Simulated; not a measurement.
# S4Nb2Na2, PBE +U with spin-orbit coupling: a self-consistent calculation at fixed positions

Program: an electronic-structure code (development build), plane waves with its own PAW datasets. The cell is a known structure type with other elements put in, at an estimated volume. It was generated, and needn't be a real material.

## Input

Lengths are in Å, energies in eV and positions fractional. Keys for the starting density, mixing and convergence are left out.

```yaml
crystal:
  lattice:
    - [1.702374, 2.948593, 0.0]
    - [-1.702374, 2.948593, 0.0]
    - [0.0, 0.0, 15.051021]
  atoms:
    - { symbol: S, position: [0.3333, 0.3334, 0.141] }
    - { symbol: S, position: [0.6666, 0.6667, 0.641] }
    - { symbol: S, position: [0.3333, 0.3334, 0.359] }
    - { symbol: S, position: [0.6667, 0.6667, 0.859] }
    - { symbol: Nb, position: [0.0, 0.0, 0.25], spin: 1, spin_axis: [0.0, 0.0, 1.0] }
    - { symbol: Nb, position: [0.0, 0.0, 0.75], spin: 1, spin_axis: [0.0, 0.0, 1.0] }
    - { symbol: Na, position: [0.0, 0.0, 0.0] }
    - { symbol: Na, position: [0.0, 0.0, 0.5] }
kpoints:
  mp_grid: { grid: [6, 6, 2], shift: [0.0, 0.0, 0.0] }
magnetization:
  noncollinear: true
  spin_orbit: true
scf:
  occupations: { method: gaussian, width: 0.0335 }
hamiltonian:
  pseudopotentials: { kind: paw_fr }
  xc: pbe
  hubbard:
    projectors: all-electron-ortho-atomic
    sites: [{ species: Nb, l: d, u_eff: 0.91 }]
basis:
  ecutwfc: 420
```

## Result

- Free energy: -15695.2475 eV per cell, -1961.9059 eV per atom (its zero depends on the PAW datasets)
- Energy extrapolated to zero smearing: -15695.2475 eV per cell
- Valence electrons: 68
- k-points at the start of the run: 42
- Spin: spinor wavefunctions, with every site's spin moment under 0.01 μB

Electrons near each atom are the smooth valence density's integral over a sphere (radii in Å: S 1.32, Nb 1.40, Na 1.40). The spheres may overlap, only waves up to 11 Å⁻¹ are summed, and the values aren't ionic charges.

| Atom | Electrons |
|---|---|
| S 1 | 5.44 |
| S 2 | 5.44 |
| S 3 | 5.44 |
| S 4 | 5.44 |
| Nb 5 | 11.27 |
| Nb 6 | 11.27 |
| Na 7 | 8.29 |
| Na 8 | 8.29 |

Eigenvalues of the Hubbard occupation matrices (spin and orbital together):

- Nb 5 4d: 0.34 0.34 0.34 0.34 0.43 0.43 0.45 0.45 0.53 0.53
- Nb 6 4d: 0.34 0.34 0.34 0.34 0.43 0.43 0.45 0.45 0.53 0.53

Long-wave Fourier components of the smooth valence density, as its integral over the cell times exp(-iG·r), in electrons:

| h k l | d, Å | Re | Im |
|---|---|---|---|
| 0 0 2 | 7.526 | -10.6 | 0.00 |
| 0 0 4 | 3.763 | 17.6 | 0.00 |
| 0 1 0 | 2.949 | 21.3 | 0.00 |
| 1 1 0 | 2.949 | 21.3 | 0.00 |
| 1 0 0 | 2.949 | 21.3 | 0.00 |
| 0 1 1 | 2.894 | -6.59 | 0.00 |
| 0 1 -1 | 2.894 | 6.59 | 0.00 |
| 1 1 1 | 2.894 | 6.59 | 0.00 |
| 1 1 -1 | 2.894 | -6.59 | 0.00 |
| 1 0 1 | 2.894 | -6.59 | 0.00 |
| 1 0 -1 | 2.894 | 6.59 | 0.00 |
| 0 1 2 | 2.745 | 1.62 | 0.00 |
| 0 1 -2 | 2.745 | 1.62 | 0.00 |
| 1 0 2 | 2.745 | 1.62 | 0.00 |

This state isn't known to be the ground state.
